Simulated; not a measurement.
# Se4Mo2, PBE: a self-consistent calculation at fixed positions

Program: an electronic-structure code (development build), plane waves with its own PAW datasets. The cell is strained, with displaced atoms. It was generated, and needn't be a real material.

## Input

Lengths are in Å, energies in eV and positions fractional. Keys for the starting density, mixing and convergence are left out.

```yaml
crystal:
  lattice:
    - [1.697451, 2.905805, -0.032932]
    - [-1.730875, 2.925102, -0.029151]
    - [-0.014835, -0.140628, 13.144474]
  atoms:
    - { symbol: Se, position: [0.329532, 0.355764, 0.633354] }
    - { symbol: Se, position: [0.607558, 0.62944, 0.129635] }
    - { symbol: Se, position: [0.312406, 0.369152, 0.86684] }
    - { symbol: Se, position: [0.636841, 0.709109, 0.379509] }
    - { symbol: Mo, position: [0.361243, 0.282639, 0.244011] }
    - { symbol: Mo, position: [0.660946, 0.701807, 0.743497] }
kpoints:
  mp_grid: { grid: [6, 6, 2], shift: [0.5, 0.5, 0.5] }
magnetization:
  spin_polarized: false
scf:
  occupations: { method: fermi_dirac }
  lower_state_search: "off"
hamiltonian:
  pseudopotentials: { kind: paw }
  xc: pbe
basis:
  ecutwfc: 420
```

## Result

- Free energy: -31791.2285 eV per cell, -5298.5381 eV per atom (its zero depends on the PAW datasets)
- Energy extrapolated to zero smearing: -31791.2232 eV per cell
- Valence electrons: 92
- k-points at the start of the run: 36
- Spin: not polarised

Electrons near each atom are the smooth valence density's integral over a sphere (radii in Å: Se 1.40, Mo 1.40). The spheres may overlap, only waves up to 11 Å⁻¹ are summed, and the values aren't ionic charges.

| Atom | Electrons |
|---|---|
| Se 1 | 15.32 |
| Se 2 | 15.28 |
| Se 3 | 15.12 |
| Se 4 | 14.98 |
| Mo 5 | 12.77 |
| Mo 6 | 12.92 |

Long-wave Fourier components of the smooth valence density, as its integral over the cell times exp(-iG·r), in electrons:

| h k l | d, Å | Re | Im |
|---|---|---|---|
| 0 0 1 | 13.142 | -0.67 | 1.11 |
| 0 0 2 | 6.571 | -27.2 | -1.90 |
| 0 0 3 | 4.381 | -1.46 | -3.00 |
| 0 0 4 | 3.286 | -28.6 | 5.28 |
| 0 1 0 | 2.970 | -28.1 | 1.70 |
| 1 0 0 | 2.941 | -33.5 | -3.87 |
| 1 1 0 | 2.915 | -23.4 | 0.27 |
| 0 1 -1 | 2.902 | -13.8 | 1.47 |
| 0 1 1 | 2.891 | 6.87 | -6.13 |
| 1 0 -1 | 2.877 | -12.6 | -6.86 |
| 1 0 1 | 2.862 | 12.6 | 2.71 |
| 1 1 -1 | 2.859 | 21.4 | 2.60 |
| 1 1 1 | 2.833 | -11.8 | -3.67 |
| 0 1 -2 | 2.715 | 7.97 | -2.18 |

This state isn't known to be the ground state.
